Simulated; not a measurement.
# Tl14C14, a composed functional: a self-consistent calculation at fixed positions

Program: an electronic-structure code (development build), plane waves with its own PAW datasets. The cell is a slab in vacuum. It was generated, and needn't be a real material.

## Input

Lengths are in Å, energies in eV and positions fractional. Keys for the starting density, mixing and convergence are left out.

```yaml
crystal:
  lattice:
    - [5.58496, 0.0, 0.0]
    - [0.042905, 3.910728, 0.0]
    - [0.0, 0.0, 48.772097]
  atoms:
    - { symbol: Tl, position: [0.779492, 0.964892, 0.026407] }
    - { symbol: Tl, position: [0.213381, 0.018987, 0.086607] }
    - { symbol: Tl, position: [0.71514, 0.075404, 0.142314] }
    - { symbol: Tl, position: [0.214696, 0.06416, 0.205551] }
    - { symbol: Tl, position: [0.652503, 0.060986, 0.259768] }
    - { symbol: Tl, position: [0.18972, 0.036025, 0.316106] }
    - { symbol: Tl, position: [0.688694, 0.146274, 0.368927] }
    - { symbol: Tl, position: [0.125106, 0.129123, 0.432729] }
    - { symbol: Tl, position: [0.656284, 0.133084, 0.486416] }
    - { symbol: Tl, position: [0.190375, 0.034224, 0.54504] }
    - { symbol: Tl, position: [0.663308, 0.130757, 0.60508] }
    - { symbol: Tl, position: [0.124846, 0.193197, 0.661362] }
    - { symbol: Tl, position: [0.56302, 0.157282, 0.719581] }
    - { symbol: Tl, position: [0.079477, 0.14749, 0.781221] }
    - { symbol: C, position: [0.199433, 0.415437, 0.023042] }
    - { symbol: C, position: [0.697385, 0.498263, 0.085779] }
    - { symbol: C, position: [0.173932, 0.514529, 0.147371] }
    - { symbol: C, position: [0.653205, 0.529218, 0.201184] }
    - { symbol: C, position: [0.216294, 0.580747, 0.263598] }
    - { symbol: C, position: [0.650622, 0.556362, 0.324554] }
    - { symbol: C, position: [0.197954, 0.6422, 0.37281] }
    - { symbol: C, position: [0.608193, 0.636658, 0.4308] }
    - { symbol: C, position: [0.121959, 0.587021, 0.492065] }
    - { symbol: C, position: [0.669093, 0.617548, 0.554011] }
    - { symbol: C, position: [0.087625, 0.653144, 0.607634] }
    - { symbol: C, position: [0.582906, 0.620996, 0.66964] }
    - { symbol: C, position: [0.147655, 0.680666, 0.714829] }
    - { symbol: C, position: [0.628658, 0.728429, 0.780126] }
kpoints:
  mp_grid: { grid: [3, 5, 1], shift: [0.0, 0.0, 0.0] }
magnetization:
  spin_polarized: false
scf:
  occupations: { method: gaussian, width: 0.0903 }
  lower_state_search: "off"
hamiltonian:
  pseudopotentials: { kind: paw }
  xc:
    exchange: { pbe: { weight: 1.0, kappa: 0.757, mu: 0.2117 } }
    correlation: pbe
basis:
  ecutwfc: 420
```

## Result

- Free energy: -163427.0913 eV per cell, -5836.6818 eV per atom (its zero depends on the PAW datasets)
- Energy extrapolated to zero smearing: -163427.0091 eV per cell
- Valence electrons: 238
- k-points at the start of the run: 8
- Spin: not polarised

Electrons near each atom are the smooth valence density's integral over a sphere (radii in Å: Tl 1.40, C 1.06). The spheres may overlap, only waves up to 11 Å⁻¹ are summed, and the values aren't ionic charges.

| Atom | Electrons |
|---|---|
| Tl 1 | 11.08 |
| Tl 2 | 11.07 |
| Tl 3 | 11.07 |
| Tl 4 | 11.07 |
| Tl 5 | 11.08 |
| Tl 6 | 11.08 |
| Tl 7 | 11.08 |
| Tl 8 | 11.07 |
| Tl 9 | 11.08 |
| Tl 10 | 11.07 |
| Tl 11 | 11.08 |
| Tl 12 | 11.07 |
| Tl 13 | 11.07 |
| Tl 14 | 11.08 |
| C 15 | 2.94 |
| C 16 | 2.94 |
| C 17 | 2.93 |
| C 18 | 2.94 |
| C 19 | 2.96 |
| C 20 | 2.97 |
| C 21 | 2.92 |
| C 22 | 2.93 |
| C 23 | 2.95 |
| C 24 | 2.94 |
| C 25 | 2.94 |
| C 26 | 2.94 |
| C 27 | 2.94 |
| C 28 | 2.93 |

Long-wave Fourier components of the smooth valence density, as its integral over the cell times exp(-iG·r), in electrons:

| h k l | d, Å | Re | Im |
|---|---|---|---|
| 0 0 1 | 48.772 | -44.0 | -30.9 |
| 0 0 2 | 24.386 | -16.2 | -39.4 |
| 0 0 3 | 16.257 | 10.3 | -28.2 |
| 0 0 4 | 12.193 | 12.1 | -11.6 |
| 0 0 5 | 9.754 | 1.17 | -1.61 |
| 0 0 6 | 8.129 | -1.92 | -1.37 |
| 0 0 7 | 6.967 | -6.89 | -10.7 |
| 0 0 8 | 6.096 | 1.34 | -7.63 |
| 1 0 0 | 5.585 | 2.28 | -0.87 |
| 1 0 1 | 5.548 | 5.67 | 8.38 |
| 1 0 -1 | 5.548 | 2.85 | -1.54 |
| 1 0 2 | 5.444 | 7.36 | 11.0 |
| 1 0 -2 | 5.444 | 7.56 | 7.68 |
| 0 0 9 | 5.419 | 14.7 | -15.6 |

This state isn't known to be the ground state.
